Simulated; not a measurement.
# Rh4Tb2, r2SCAN +U: a self-consistent calculation at fixed positions

Program: an electronic-structure code (development build), plane waves with its own PAW datasets. The cell is strained, with displaced atoms. It was generated, and needn't be a real material.

## Input

Lengths are in Å, energies in eV and positions fractional. Keys for the starting density, mixing and convergence are left out.

```yaml
crystal:
  lattice:
    - [-0.00079, 3.731197, 3.70807]
    - [3.76547, -0.027569, 3.734849]
    - [3.75592, 3.748427, -0.018019]
  atoms:
    - { symbol: Rh, position: [0.622418, 0.63143, 0.621647] }
    - { symbol: Rh, position: [0.115736, 0.628106, 0.63164] }
    - { symbol: Rh, position: [0.625287, 0.628478, 0.121427] }
    - { symbol: Rh, position: [0.615563, 0.132927, 0.631723] }
    - { symbol: Tb, position: [0.001663, 0.000562, 0.996209] }
    - { symbol: Tb, position: [0.264643, 0.241435, 0.247281] }
kpoints:
  mp_grid: { grid: [4, 4, 4], shift: [0.0, 0.0, 0.0] }
magnetization:
  spin_polarized: true
scf:
  occupations: { method: fermi_dirac }
hamiltonian:
  pseudopotentials: { kind: paw }
  xc: r2scan
  hubbard:
    projectors: atomic
    sites:
      - { species: Rh, l: d, u_eff: 1.03 }
      - { species: Tb, l: f, u_eff: 4.6 }
basis:
  ecutwfc: 500
```

## Result

- Free energy: -45577.0159 eV per cell, -7596.1693 eV per atom (its zero depends on the PAW datasets)
- Energy extrapolated to zero smearing: -45576.9441 eV per cell
- Valence electrons: 106
- k-points at the start of the run: 36
- Spin: collinear
- Total spin moment of the cell: about 11.9 μB

Electrons near each atom are the smooth valence density's integral over a sphere (radii in Å: Rh 1.40, Tb 1.40). The spheres may overlap, only waves up to 11 Å⁻¹ are summed, and the values aren't ionic charges. The spin moments are the program's own, from other spheres that don't overlap.

| Atom | Electrons | Spin moment, μB |
|---|---|---|
| Rh 1 | 16.48 | -0.16 |
| Rh 2 | 16.48 | -0.16 |
| Rh 3 | 16.47 | -0.16 |
| Rh 4 | 16.47 | -0.16 |
| Tb 5 | 16.78 | 6.14 |
| Tb 6 | 16.78 | 6.13 |

Long-wave Fourier components of the smooth valence density, as its integral over the cell times exp(-iG·r), in electrons:

| h k l | d, Å | Re | Im |
|---|---|---|---|
| 0 1 0 | 4.353 | -3.64 | 5.01 |
| 0 0 1 | 4.338 | -3.65 | 5.87 |
| 1 0 0 | 4.311 | -6.20 | 4.47 |
| 1 1 1 | 4.310 | -4.73 | -4.25 |
| 0 1 1 | 3.761 | 0.17 | -0.70 |
| 1 0 1 | 3.753 | 0.26 | 1.18 |
| 1 1 0 | 3.730 | -1.20 | 0.32 |
| 0 1 -1 | 2.662 | 20.6 | 0.22 |
| 1 -1 0 | 2.660 | 20.6 | -2.65 |
| 1 1 2 | 2.653 | 20.5 | -1.22 |
| 1 2 1 | 2.652 | 20.6 | 1.18 |
| 1 0 -1 | 2.646 | 20.4 | -1.28 |
| 2 1 1 | 2.630 | 20.3 | -1.59 |
| 1 -1 1 | 2.272 | 19.5 | -19.6 |

This state isn't known to be the ground state. An open f shell has many self-consistent states, and a run often ends in a higher one.
